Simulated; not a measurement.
# In8Pt2, r2SCAN: a self-consistent calculation at fixed positions

Program: an electronic-structure code (development build), plane waves with its own PAW datasets. The cell is a known structure type with other elements put in, at an estimated volume, with no exact symmetry. It was generated, and needn't be a real material.

## Input

Lengths are in Å, energies in eV and positions fractional. Keys for the starting density, mixing and convergence are left out.

```yaml
crystal:
  lattice:
    - [6.40572495, -0.00581231, 0.03691268]
    - [-0.00581231, 6.43998234, 0.06403911]
    - [0.03311329, 0.05744777, 5.59790915]
  atoms:
    - { symbol: In, position: [0.161986, 0.62143, 0.291155] }
    - { symbol: In, position: [0.326692, 0.122712, 0.216622] }
    - { symbol: In, position: [0.819003, 0.279557, 0.216944] }
    - { symbol: In, position: [0.717989, 0.811818, 0.237904] }
    - { symbol: In, position: [0.166197, 0.346024, 0.731165] }
    - { symbol: In, position: [0.333129, 0.829308, 0.773598] }
    - { symbol: In, position: [0.831942, 0.696063, 0.785538] }
    - { symbol: In, position: [0.658507, 0.18332, 0.778313] }
    - { symbol: Pt, position: [0.008131, 0.013058, 0.99579] }
    - { symbol: Pt, position: [0.444449, 0.476294, 0.981813] }
kpoints:
  mp_grid: { grid: [3, 3, 3], shift: [0.0, 0.0, 0.5] }
magnetization:
  spin_polarized: false
scf:
  occupations: { method: fermi_dirac }
  lower_state_search: "off"
hamiltonian:
  pseudopotentials: { kind: paw }
  xc: r2scan
basis:
  ecutwfc: 500
```

## Result

- Free energy: -69968.7395 eV per cell, -6996.8740 eV per atom (its zero depends on the PAW datasets)
- Energy extrapolated to zero smearing: -69968.6524 eV per cell
- Valence electrons: 140
- k-points at the start of the run: 14
- Spin: not polarised

Electrons near each atom are the smooth valence density's integral over a sphere (radii in Å: In 1.40, Pt 1.40). The spheres may overlap, only waves up to 11 Å⁻¹ are summed, and the values aren't ionic charges.

| Atom | Electrons |
|---|---|
| In 1 | 11.45 |
| In 2 | 11.57 |
| In 3 | 11.60 |
| In 4 | 11.52 |
| In 5 | 11.60 |
| In 6 | 11.52 |
| In 7 | 11.51 |
| In 8 | 11.55 |
| Pt 9 | 17.39 |
| Pt 10 | 17.26 |

Long-wave Fourier components of the smooth valence density, as its integral over the cell times exp(-iG·r), in electrons:

| h k l | d, Å | Re | Im |
|---|---|---|---|
| 0 1 0 | 6.439 | 2.08 | -3.46 |
| 1 0 0 | 6.405 | 3.57 | -4.85 |
| 0 0 1 | 5.597 | 38.0 | 2.41 |
| 1 -1 0 | 4.546 | 11.3 | 4.45 |
| 1 1 0 | 4.537 | 8.77 | 9.98 |
| 0 1 1 | 4.267 | 3.72 | -8.22 |
| 1 0 1 | 4.239 | 0.87 | -3.79 |
| 1 0 -1 | 4.190 | -4.39 | 4.49 |
| 0 1 -1 | 4.183 | 5.50 | -1.66 |
| 1 1 1 | 3.564 | 22.3 | 2.86 |
| 1 -1 -1 | 3.539 | 23.9 | -1.83 |
| 1 -1 1 | 3.518 | 24.3 | -0.45 |
| 1 1 -1 | 3.486 | 22.7 | -0.57 |
| 0 2 0 | 3.220 | -8.68 | -2.72 |

This state isn't known to be the ground state.
